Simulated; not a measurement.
# Sr2Ru2F8, PBE: a self-consistent calculation at fixed positions

Program: an electronic-structure code (development build), plane waves with its own PAW datasets. The cell is a known structure type with other elements put in, then strained and with its atoms displaced. It was generated, and needn't be a real material.

## Input

Lengths are in Å, energies in eV and positions fractional. Keys for the starting density, mixing and convergence are left out.

```yaml
crystal:
  lattice:
    - [3.998352, 0.028565, 0.003996]
    - [1.946616, -7.191903, 0.172449]
    - [-0.005723, 0.132662, -5.789369]
  atoms:
    - { symbol: Sr, position: [0.340706, 0.314968, 0.95041] }
    - { symbol: Sr, position: [0.661827, 0.677472, 0.457927] }
    - { symbol: Ru, position: [0.919602, 0.167346, 0.402895] }
    - { symbol: Ru, position: [0.095755, 0.829879, 0.905058] }
    - { symbol: F, position: [0.82502, 0.321428, 0.694724] }
    - { symbol: F, position: [0.157018, 0.686718, 0.190994] }
    - { symbol: F, position: [0.024887, 0.934556, 0.56886] }
    - { symbol: F, position: [0.953851, 0.073472, 0.06582] }
    - { symbol: F, position: [0.801885, 0.405049, 0.220858] }
    - { symbol: F, position: [0.189846, 0.60237, 0.713233] }
    - { symbol: F, position: [0.418428, 0.170758, 0.383977] }
    - { symbol: F, position: [0.572797, 0.826254, 0.889572] }
kpoints:
  mp_grid: { grid: [5, 3, 3], shift: [0.0, 0.5, 0.5] }
magnetization:
  spin_polarized: false
scf:
  occupations: { method: fermi_dirac }
  lower_state_search: "off"
hamiltonian:
  pseudopotentials: { kind: paw }
  xc: pbe
basis:
  ecutwfc: 420
```

## Result

- Free energy: -25317.8409 eV per cell, -2109.8201 eV per atom (its zero depends on the PAW datasets)
- Energy extrapolated to zero smearing: -25317.8199 eV per cell
- Valence electrons: 108
- k-points at the start of the run: 23
- Spin: not polarised

Electrons near each atom are the smooth valence density's integral over a sphere (radii in Å: Sr 1.40, Ru 1.40, F 0.96). The spheres may overlap, only waves up to 11 Å⁻¹ are summed, and the values aren't ionic charges.

| Atom | Electrons |
|---|---|
| Sr 1 | 7.98 |
| Sr 2 | 8.02 |
| Ru 3 | 15.65 |
| Ru 4 | 15.79 |
| F 5 | 6.76 |
| F 6 | 6.75 |
| F 7 | 6.76 |
| F 8 | 6.79 |
| F 9 | 6.76 |
| F 10 | 6.79 |
| F 11 | 6.78 |
| F 12 | 6.80 |

Long-wave Fourier components of the smooth valence density, as its integral over the cell times exp(-iG·r), in electrons:

| h k l | d, Å | Re | Im |
|---|---|---|---|
| 0 1 0 | 7.200 | 9.17 | 0.13 |
| 0 0 1 | 5.785 | 0.01 | 0.11 |
| 0 1 -1 | 4.616 | 15.3 | 12.9 |
| 0 1 1 | 4.410 | -14.4 | 12.2 |
| 1 0 0 | 3.867 | 24.8 | 0.07 |
| 1 1 0 | 3.838 | 25.8 | -0.56 |
| 0 2 0 | 3.600 | -21.9 | -0.81 |
| 1 0 1 | 3.230 | 6.69 | -12.6 |
| 1 1 -1 | 3.220 | 7.32 | 9.66 |
| 1 0 -1 | 3.200 | -7.86 | -11.3 |
| 1 1 1 | 3.176 | -6.40 | 10.6 |
| 0 2 -1 | 3.122 | 17.5 | 19.9 |
| 1 -1 0 | 3.094 | -2.89 | -0.83 |
| 1 2 0 | 3.050 | -0.06 | 0.70 |

This state isn't known to be the ground state.
